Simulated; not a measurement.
# CrEr, a composed functional: a self-consistent calculation at fixed positions

Program: an electronic-structure code (development build), plane waves with its own PAW datasets. The cell is a known structure type with other elements put in, at an estimated volume. It was generated, and needn't be a real material.

## Input

Lengths are in Å, energies in eV and positions fractional. Keys for the starting density, mixing and convergence are left out.

```yaml
crystal:
  lattice:
    - [3.36830446, 0.0, 0.0]
    - [0.0, 3.36830446, 0.0]
    - [0.0, 0.0, 3.36830446]
  atoms:
    - { symbol: Cr, position: [0.0, 0.0, 0.0], spin: 3.0 }
    - { symbol: Er, position: [0.5, 0.5, 0.5], spin: 3.0 }
kpoints:
  mp_grid: { grid: [3, 3, 3], shift: [0, 0, 0] }
magnetization:
  spin_polarized: true
scf:
  occupations: { method: fermi_dirac }
hamiltonian:
  pseudopotentials: { kind: paw }
  xc:
    exchange: pbe
    correlation: pbe
    exx: { coeff: 0.342, omega: 0.228 }
basis:
  ecutwfc: 420
```

## Result

The hybrid ran on the mesh above. Its free energy and density were then corrected to a 5×5×5 mesh, by adding the change that a PBE run showed between the two meshes.

- Free energy: -15463.5911 eV per cell, -7731.7955 eV per atom (its zero depends on the PAW datasets)
- Valence electrons: 36
- Spin: collinear
- Total spin moment of the cell: about 0.1 μB

Electrons near each atom are the smooth valence density's integral over a sphere (radii in Å: Cr 1.40, Er 1.40). The spheres may overlap, only waves up to 11 Å⁻¹ are summed, and the values aren't ionic charges. The spin moments are the program's own, from other spheres that don't overlap.

| Atom | Electrons | Spin moment, μB |
|---|---|---|
| Cr 1 | 13.26 | -3.50 |
| Er 2 | 20.02 | 3.29 |

Long-wave Fourier components of the smooth valence density, as its integral over the cell times exp(-iG·r), in electrons:

| h k l | d, Å | Re | Im |
|---|---|---|---|
| 0 0 1 | 3.368 | -5.32 | 0.00 |
| 0 1 0 | 3.368 | -5.32 | 0.00 |
| 1 0 0 | 3.368 | -5.32 | 0.00 |
| 0 1 1 | 2.382 | 19.8 | 0.00 |
| 0 1 -1 | 2.382 | 19.8 | 0.00 |
| 1 0 1 | 2.382 | 19.8 | 0.00 |
| 1 0 -1 | 2.382 | 19.8 | 0.00 |
| 1 1 0 | 2.382 | 19.8 | 0.00 |
| 1 -1 0 | 2.382 | 19.8 | 0.00 |
| 1 1 1 | 1.945 | -3.42 | 0.00 |
| 1 1 -1 | 1.945 | -3.42 | 0.00 |
| 1 -1 1 | 1.945 | -3.42 | 0.00 |
| 1 -1 -1 | 1.945 | -3.42 | 0.00 |
| 0 0 2 | 1.684 | 13.6 | 0.00 |

This state isn't known to be the ground state. An open f shell has many self-consistent states, and a run often ends in a higher one.
